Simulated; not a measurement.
# AsOCH5, a composed functional: a self-consistent calculation at fixed positions

Program: an electronic-structure code (development build), plane waves with its own PAW datasets. The system is an isolated atom, molecule or cluster in a periodic box.

## Input

Lengths are in Å, energies in eV and positions fractional. Keys for the starting density, mixing and convergence are left out.

```yaml
crystal:
  lattice:
    - [9.79393, 0.0, 0.0]
    - [0.0, 10.709874, 0.0]
    - [0.0, 0.0, 11.537039]
  atoms:
    - { symbol: As, position: [0.388110026, 0.481330817, 0.530659834] }
    - { symbol: O, position: [0.534691327, 0.573928172, 0.492514776] }
    - { symbol: C, position: [0.527142508, 0.593073612, 0.36836246] }
    - { symbol: H, position: [0.445946984, 0.354917567, 0.512624009] }
    - { symbol: H, position: [0.431450845, 0.488583666, 0.670528754] }
    - { symbol: H, position: [0.435471747, 0.632476408, 0.346416528] }
    - { symbol: H, position: [0.611889974, 0.645082433, 0.333637799] }
    - { symbol: H, position: [0.533500969, 0.4918283, 0.329471246] }
kpoints:
  mp_grid: { grid: [1, 1, 1], shift: [0.0, 0.0, 0.0] }
magnetization:
  spin_polarized: false
scf:
  occupations: { method: fermi_dirac }
  lower_state_search: "off"
hamiltonian:
  pseudopotentials: { kind: paw }
  xc: { exchange: r2scan, correlation: pbe }
basis:
  ecutwfc: 500
```

## Result

- Free energy: -5763.1075 eV per cell, -720.3884 eV per atom (its zero depends on the PAW datasets)
- Energy extrapolated to zero smearing: -5763.1075 eV per cell
- Valence electrons: 30
- k-points at the start of the run: 1
- Spin: not polarised

Electrons near each atom are the smooth valence density's integral over a sphere (radii in Å: As 1.40, O 0.95, C 1.06, H 0.66). The spheres may overlap, only waves up to 11 Å⁻¹ are summed, and the values aren't ionic charges.

| Atom | Electrons |
|---|---|
| As 1 | 14.60 |
| O 2 | 5.87 |
| C 3 | 4.71 |
| H 4 | 0.74 |
| H 5 | 0.63 |
| H 6 | 0.98 |
| H 7 | 0.90 |
| H 8 | 0.81 |

Long-wave Fourier components of the smooth valence density, as its integral over the cell times exp(-iG·r), in electrons:

| h k l | d, Å | Re | Im |
|---|---|---|---|
| 0 0 1 | 11.537 | -25.7 | -1.79 |
| 0 1 0 | 10.710 | -26.5 | 3.69 |
| 1 0 0 | 9.794 | -24.7 | -7.55 |
| 0 1 1 | 7.849 | 26.1 | -1.62 |
| 0 1 -1 | 7.849 | 19.9 | -3.16 |
| 1 0 1 | 7.466 | 23.9 | 9.48 |
| 1 0 -1 | 7.466 | 18.0 | 5.27 |
| 1 1 0 | 7.228 | 19.3 | 3.80 |
| 1 -1 0 | 7.228 | 24.0 | 11.1 |
| 1 1 1 | 6.125 | -21.9 | -5.70 |
| 1 1 -1 | 6.125 | -11.1 | -3.70 |
| 1 -1 1 | 6.125 | -20.6 | -11.1 |
| 1 -1 -1 | 6.125 | -20.8 | -8.31 |
| 0 0 2 | 5.769 | 16.7 | 0.34 |

This state isn't known to be the ground state.
